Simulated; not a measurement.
# Sr2Sn4Ag4, RPBE: a self-consistent calculation at fixed positions

Program: an electronic-structure code (development build), plane waves with its own PAW datasets. The cell is strained, with displaced atoms. It was generated, and needn't be a real material.

## Input

Lengths are in Å, energies in eV and positions fractional. Keys for the starting density, mixing and convergence are left out.

```yaml
crystal:
  lattice:
    - [0.050692, 8.835045, 0.119893]
    - [4.64297, 0.025346, -0.055295]
    - [2.403602, 2.146148, -5.790254]
  atoms:
    - { symbol: Sr, position: [0.997431, 0.022005, 0.995506] }
    - { symbol: Sr, position: [0.491966, 0.006471, 0.003038] }
    - { symbol: Sn, position: [0.174145, 0.367304, 0.267248] }
    - { symbol: Sn, position: [0.688228, 0.360709, 0.239108] }
    - { symbol: Sn, position: [0.321981, 0.610234, 0.756133] }
    - { symbol: Sn, position: [0.798879, 0.617433, 0.781582] }
    - { symbol: Ag, position: [0.373774, 0.247884, 0.503566] }
    - { symbol: Ag, position: [0.883219, 0.260443, 0.481892] }
    - { symbol: Ag, position: [0.115396, 0.720662, 0.514523] }
    - { symbol: Ag, position: [0.614705, 0.762169, 0.530801] }
kpoints:
  mp_grid: { grid: [2, 4, 3], shift: [0.5, 0.0, 0.0] }
magnetization:
  spin_polarized: true
scf:
  occupations: { method: fermi_dirac }
hamiltonian:
  pseudopotentials: { kind: paw }
  xc: rpbe
basis:
  ecutwfc: 420
```

## Result

- Free energy: -61628.9160 eV per cell, -6162.8916 eV per atom (its zero depends on the PAW datasets)
- Energy extrapolated to zero smearing: -61628.8568 eV per cell
- Valence electrons: 152
- k-points at the start of the run: 12
- Spin: collinear, with every site's spin moment under 0.01 μB

Electrons near each atom are the smooth valence density's integral over a sphere (radii in Å: Sr 1.40, Sn 1.40, Ag 1.40). The spheres may overlap, only waves up to 11 Å⁻¹ are summed, and the values aren't ionic charges.

| Atom | Electrons |
|---|---|
| Sr 1 | 8.04 |
| Sr 2 | 8.05 |
| Sn 3 | 12.48 |
| Sn 4 | 12.46 |
| Sn 5 | 12.45 |
| Sn 6 | 12.46 |
| Ag 7 | 18.21 |
| Ag 8 | 18.24 |
| Ag 9 | 18.19 |
| Ag 10 | 18.26 |

Long-wave Fourier components of the smooth valence density, as its integral over the cell times exp(-iG·r), in electrons:

| h k l | d, Å | Re | Im |
|---|---|---|---|
| 1 0 0 | 8.327 | -0.01 | 0.04 |
| 0 0 1 | 5.790 | -49.1 | 3.18 |
| 1 0 1 | 5.737 | -0.66 | -0.75 |
| 0 1 1 | 4.345 | -21.3 | -0.53 |
| 0 1 0 | 4.273 | -19.1 | -3.49 |
| 2 0 0 | 4.163 | -10.4 | -0.57 |
| 1 0 -1 | 4.148 | -1.43 | 8.54 |
| 2 0 1 | 4.090 | -17.9 | 1.39 |
| 1 1 1 | 4.071 | 4.37 | -5.02 |
| 1 -1 0 | 4.004 | -2.45 | 4.10 |
| 1 -1 -1 | 3.665 | 3.28 | -9.78 |
| 1 1 0 | 3.627 | -4.05 | -1.08 |
| 2 1 1 | 3.218 | -8.27 | 1.34 |
| 2 -1 0 | 3.181 | -8.81 | -0.43 |

This state isn't known to be the ground state.
